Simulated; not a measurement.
# EuZn2Mg2, a composed functional: a self-consistent calculation at fixed positions

Program: an electronic-structure code (development build), plane waves with its own PAW datasets. The cell is a known structure type with other elements put in, then strained and with its atoms displaced. It was generated, and needn't be a real material.

## Input

Lengths are in Å, energies in eV and positions fractional. Keys for the starting density, mixing and convergence are left out.

```yaml
crystal:
  lattice:
    - [4.399425, -0.015623, 0.011559]
    - [-2.213243, 3.875956, -0.004111]
    - [0.018983, 0.003164, 7.185808]
  atoms:
    - { symbol: Eu, position: [0.00675, 0.978189, 0.002518], spin: 7.0 }
    - { symbol: Zn, position: [0.649602, 0.365948, 0.245289] }
    - { symbol: Zn, position: [0.301873, 0.651664, 0.764215] }
    - { symbol: Mg, position: [0.673074, 0.326689, 0.644669] }
    - { symbol: Mg, position: [0.331084, 0.658926, 0.362689] }
kpoints:
  mp_grid: { grid: [3, 3, 2], shift: [0, 0, 0] }
magnetization:
  spin_polarized: true
scf:
  occupations: { method: fermi_dirac }
hamiltonian:
  pseudopotentials: { kind: paw }
  xc:
    exchange: hjs_pbesol
    correlation: pbesol
    exx: { coeff: 0.151, omega: 0.265 }
basis:
  ecutwfc: 420
```

## Result

The hybrid ran on the mesh above. Its free energy and density were then corrected to a 5×5×3 mesh, by adding the change that a PBEsol run showed between the two meshes.

- Free energy: -19084.8853 eV per cell, -3816.9771 eV per atom (its zero depends on the PAW datasets)
- Valence electrons: 61
- k-points at the start of the run: 10
- Spin: collinear
- Total spin moment of the cell: about 7.3 μB

Electrons near each atom are the smooth valence density's integral over a sphere (radii in Å: Eu 1.40, Zn 1.40, Mg 1.40). The spheres may overlap, only waves up to 11 Å⁻¹ are summed, and the values aren't ionic charges. The spin moments are the program's own, from other spheres that don't overlap.

| Atom | Electrons | Spin moment, μB |
|---|---|---|
| Eu 1 | 14.84 | 6.84 |
| Zn 2 | 11.27 | 0.02 |
| Zn 3 | 11.27 | 0.02 |
| Mg 4 | 8.94 | 0.01 |
| Mg 5 | 8.94 | 0.01 |

Long-wave Fourier components of the smooth valence density, as its integral over the cell times exp(-iG·r), in electrons:

| h k l | d, Å | Re | Im |
|---|---|---|---|
| 0 0 1 | 7.186 | 4.76 | -0.01 |
| 0 1 0 | 3.868 | -8.16 | 1.92 |
| 1 -1 0 | 3.836 | -4.17 | -3.22 |
| 1 0 0 | 3.813 | -4.41 | -1.73 |
| 0 0 2 | 3.593 | -10.2 | 0.89 |
| 0 1 1 | 3.407 | 10.7 | 2.90 |
| 0 1 -1 | 3.405 | 18.7 | 0.92 |
| 1 -1 1 | 3.390 | 8.61 | -6.29 |
| 1 -1 -1 | 3.378 | 21.0 | 2.24 |
| 1 0 1 | 3.375 | 20.2 | 1.50 |
| 1 0 -1 | 3.361 | 9.08 | -3.13 |
| 0 1 2 | 2.634 | 6.87 | -0.03 |
| 0 1 -2 | 2.631 | 32.1 | 2.64 |
| 1 -1 2 | 2.628 | 3.36 | -0.12 |

This state isn't known to be the ground state.
